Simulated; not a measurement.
# Ni2F4, a composed functional: a self-consistent calculation at fixed positions

Program: an electronic-structure code (development build), plane waves with its own PAW datasets. The cell is a slab in vacuum. It was generated, and needn't be a real material.

## Input

Lengths are in Å, energies in eV and positions fractional. Keys for the starting density, mixing and convergence are left out.

```yaml
crystal:
  lattice:
    - [4.612922, 0.0, 0.0]
    - [-0.087235, -4.619186, 0.0]
    - [0.0, 0.0, 18.98879812]
  atoms:
    - { symbol: Ni, position: [0.98896, 0.006071, 0.44763233] }
    - { symbol: Ni, position: [0.524919, 0.436675, 0.53743368] }
    - { symbol: F, position: [0.355126, 0.314861, 0.45138528] }
    - { symbol: F, position: [0.843709, 0.19969, 0.55236767] }
    - { symbol: F, position: [0.677823, 0.751611, 0.45935457] }
    - { symbol: F, position: [0.166946, 0.743109, 0.54648303] }
kpoints:
  mp_grid: { grid: [4, 4, 1], shift: [0.5, 0.5, 0.0] }
magnetization:
  spin_polarized: false
scf:
  occupations: { method: gaussian, width: 0.0202 }
  lower_state_search: "off"
hamiltonian:
  pseudopotentials: { kind: paw }
  xc: { exchange: rpw86, correlation: lda }
efield:
  axis: 3
  dipole_correction: true
basis:
  ecutwfc: 420
```

## Result

- Free energy: -15089.3757 eV per cell, -2514.8959 eV per atom (its zero depends on the PAW datasets)
- Energy extrapolated to zero smearing: -15089.3741 eV per cell
- Valence electrons: 64
- k-points at the start of the run: 8
- Spin: not polarised

Electrons near each atom are the smooth valence density's integral over a sphere (radii in Å: Ni 1.38, F 0.96). The spheres may overlap, only waves up to 11 Å⁻¹ are summed, and the values aren't ionic charges.

| Atom | Electrons |
|---|---|
| Ni 1 | 17.03 |
| Ni 2 | 17.27 |
| F 3 | 6.64 |
| F 4 | 6.62 |
| F 5 | 6.66 |
| F 6 | 6.57 |

Long-wave Fourier components of the smooth valence density, as its integral over the cell times exp(-iG·r), in electrons:

| h k l | d, Å | Re | Im |
|---|---|---|---|
| 0 0 1 | 18.989 | -60.8 | -1.16 |
| 0 0 2 | 9.494 | 51.9 | 2.01 |
| 0 0 3 | 6.330 | -38.6 | -2.31 |
| 0 0 4 | 4.747 | 22.8 | 1.95 |
| 0 1 0 | 4.619 | 0.49 | -5.65 |
| 1 0 0 | 4.612 | 0.22 | 3.90 |
| 0 1 1 | 4.488 | 1.08 | -1.56 |
| 0 1 -1 | 4.488 | -1.23 | 12.2 |
| 1 0 1 | 4.482 | -0.14 | -8.19 |
| 1 0 -1 | 4.482 | 0.61 | 0.68 |
| 0 1 2 | 4.154 | -3.30 | 8.61 |
| 0 1 -2 | 4.154 | 1.15 | -17.3 |
| 1 0 2 | 4.149 | -0.85 | 11.8 |
| 1 0 -2 | 4.149 | -2.15 | -5.06 |

This state isn't known to be the ground state.
